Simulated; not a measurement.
# O2, a composed functional: a self-consistent calculation at fixed positions

Program: an electronic-structure code (development build), plane waves with its own PAW datasets. The system is an isolated atom, molecule or cluster in a periodic box.

## Input

Lengths are in Å, energies in eV and positions fractional. Keys for the starting density, mixing and convergence are left out.

```yaml
crystal:
  lattice:
    - [12.897096, 0.0, 0.0]
    - [0.0, 12.292977, 0.0]
    - [0.0, 0.0, 11.01582]
  atoms:
    - { symbol: O, position: [0.979757, 0.69163, 0.505422] }
    - { symbol: O, position: [0.891737, 0.620946, 0.399825] }
kpoints:
  mp_grid: { grid: [1, 1, 1], shift: [0.0, 0.0, 0.0] }
magnetization:
  spin_polarized: false
scf:
  occupations: { method: gaussian, width: 0.0406 }
  lower_state_search: "off"
hamiltonian:
  pseudopotentials: { kind: paw }
  xc:
    exchange: { pbe: { weight: 1.0, kappa: 0.688, mu: 0.1815 } }
    correlation: lda
basis:
  ecutwfc: 420
```

## Result

- Free energy: -1133.8017 eV per cell, -566.9009 eV per atom (its zero depends on the PAW datasets)
- Energy extrapolated to zero smearing: -1133.7788 eV per cell
- Valence electrons: 12
- k-points at the start of the run: 1
- Spin: not polarised

Electrons near each atom are the smooth valence density's integral over a sphere (radii in Å: O 0.95). The spheres may overlap, only waves up to 11 Å⁻¹ are summed, and the values aren't ionic charges.

| Atom | Electrons |
|---|---|
| O 1 | 5.04 |
| O 2 | 5.04 |

Long-wave Fourier components of the smooth valence density, as its integral over the cell times exp(-iG·r), in electrons:

| h k l | d, Å | Re | Im |
|---|---|---|---|
| 1 0 0 | 12.897 | 10.4 | 4.44 |
| 0 1 0 | 12.293 | -6.35 | 9.51 |
| 0 0 1 | 11.016 | -10.5 | -3.23 |
| 1 1 0 | 8.898 | -8.46 | 5.52 |
| 1 -1 0 | 8.898 | -2.11 | -11.2 |
| 1 0 1 | 8.376 | -7.18 | -6.06 |
| 1 0 -1 | 8.376 | -11.3 | -1.20 |
| 0 1 1 | 8.204 | 7.53 | -6.14 |
| 0 1 -1 | 8.204 | 3.24 | -10.8 |
| 1 1 1 | 6.922 | 7.28 | -2.10 |
| 1 1 -1 | 6.922 | 7.03 | -8.43 |
| 1 -1 1 | 6.922 | -1.16 | 10.3 |
| 1 -1 -1 | 6.922 | 4.98 | 9.49 |
| 2 0 0 | 6.449 | 6.50 | 6.79 |

This state isn't known to be the ground state.
